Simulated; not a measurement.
# Mn2O4, PBE +U with spin-orbit coupling: a self-consistent calculation at fixed positions

Program: an electronic-structure code (development build), plane waves with its own PAW datasets. The cell is a known structure type with other elements put in, at an estimated volume. It was generated, and needn't be a real material.

## Input

Lengths are in Å, energies in eV and positions fractional. Keys for the starting density, mixing and convergence are left out.

```yaml
crystal:
  lattice:
    - [4.5188068, 0.0, 0.0]
    - [0.0, 4.5188068, 0.0]
    - [0.0, 0.0, 2.97044523]
  atoms:
    - { symbol: Mn, position: [0.0, 0.0, 0.0] }
    - { symbol: Mn, position: [0.5, 0.5, 0.5] }
    - { symbol: O, position: [0.304, 0.304, 0.0] }
    - { symbol: O, position: [0.696, 0.696, 0.0] }
    - { symbol: O, position: [0.804, 0.196, 0.5] }
    - { symbol: O, position: [0.196, 0.804, 0.5] }
kpoints:
  mp_grid: { grid: [4, 4, 6], shift: [0.0, 0.0, 0.0] }
magnetization:
  noncollinear: true
  spin_orbit: true
scf:
  occupations: { method: fermi_dirac, width: 0.0154 }
hamiltonian:
  pseudopotentials: { kind: paw_fr }
  xc: pbe
  hubbard:
    projectors: all-electron-ortho-atomic
    sites: [{ species: Mn, l: d, u_eff: 4.99 }]
basis:
  ecutwfc: 420
```

## Result

- Free energy: -10056.4703 eV per cell, -1676.0784 eV per atom (its zero depends on the PAW datasets)
- Energy extrapolated to zero smearing: -10056.4702 eV per cell
- Valence electrons: 54
- k-points at the start of the run: 52 (the crystal's symmetry wasn't imposed)
- Spin: spinor wavefunctions, with every site's spin moment under 0.01 μB

Electrons near each atom are the smooth valence density's integral over a sphere (radii in Å: Mn 1.40, O 0.95). The spheres may overlap, only waves up to 11 Å⁻¹ are summed, and the values aren't ionic charges.

| Atom | Electrons |
|---|---|
| Mn 1 | 15.40 |
| Mn 2 | 15.37 |
| O 3 | 5.65 |
| O 4 | 5.65 |
| O 5 | 5.64 |
| O 6 | 5.64 |

Eigenvalues of the Hubbard occupation matrices (spin and orbital together):

- Mn 1 3d: 0.15 0.15 0.31 0.31 0.32 0.32 0.83 0.83 0.98 0.98
- Mn 2 3d: 0.15 0.15 0.36 0.36 0.37 0.37 0.70 0.70 0.99 0.99

Long-wave Fourier components of the smooth valence density, as its integral over the cell times exp(-iG·r), in electrons:

| h k l | d, Å | Re | Im |
|---|---|---|---|
| 0 1 0 | 4.519 | 0.03 | 0.00 |
| 1 0 0 | 4.519 | 0.03 | 0.00 |
| 1 1 0 | 3.195 | 23.1 | 0.00 |
| 1 -1 0 | 3.195 | 23.1 | 0.00 |
| 0 1 1 | 2.482 | 12.9 | 0.00 |
| 0 1 -1 | 2.482 | 12.9 | 0.00 |
| 1 0 1 | 2.482 | 12.9 | 0.00 |
| 1 0 -1 | 2.482 | 12.9 | 0.00 |
| 0 2 0 | 2.259 | 5.89 | 0.00 |
| 2 0 0 | 2.259 | 5.89 | 0.00 |
| 1 1 1 | 2.176 | -11.8 | 0.00 |
| 1 1 -1 | 2.176 | -11.8 | 0.00 |
| 1 -1 1 | 2.176 | 11.8 | 0.00 |
| 1 -1 -1 | 2.176 | 11.8 | 0.00 |

A later search on this cell and these settings reached a state 801 meV per atom lower, so the state above isn't the ground state.
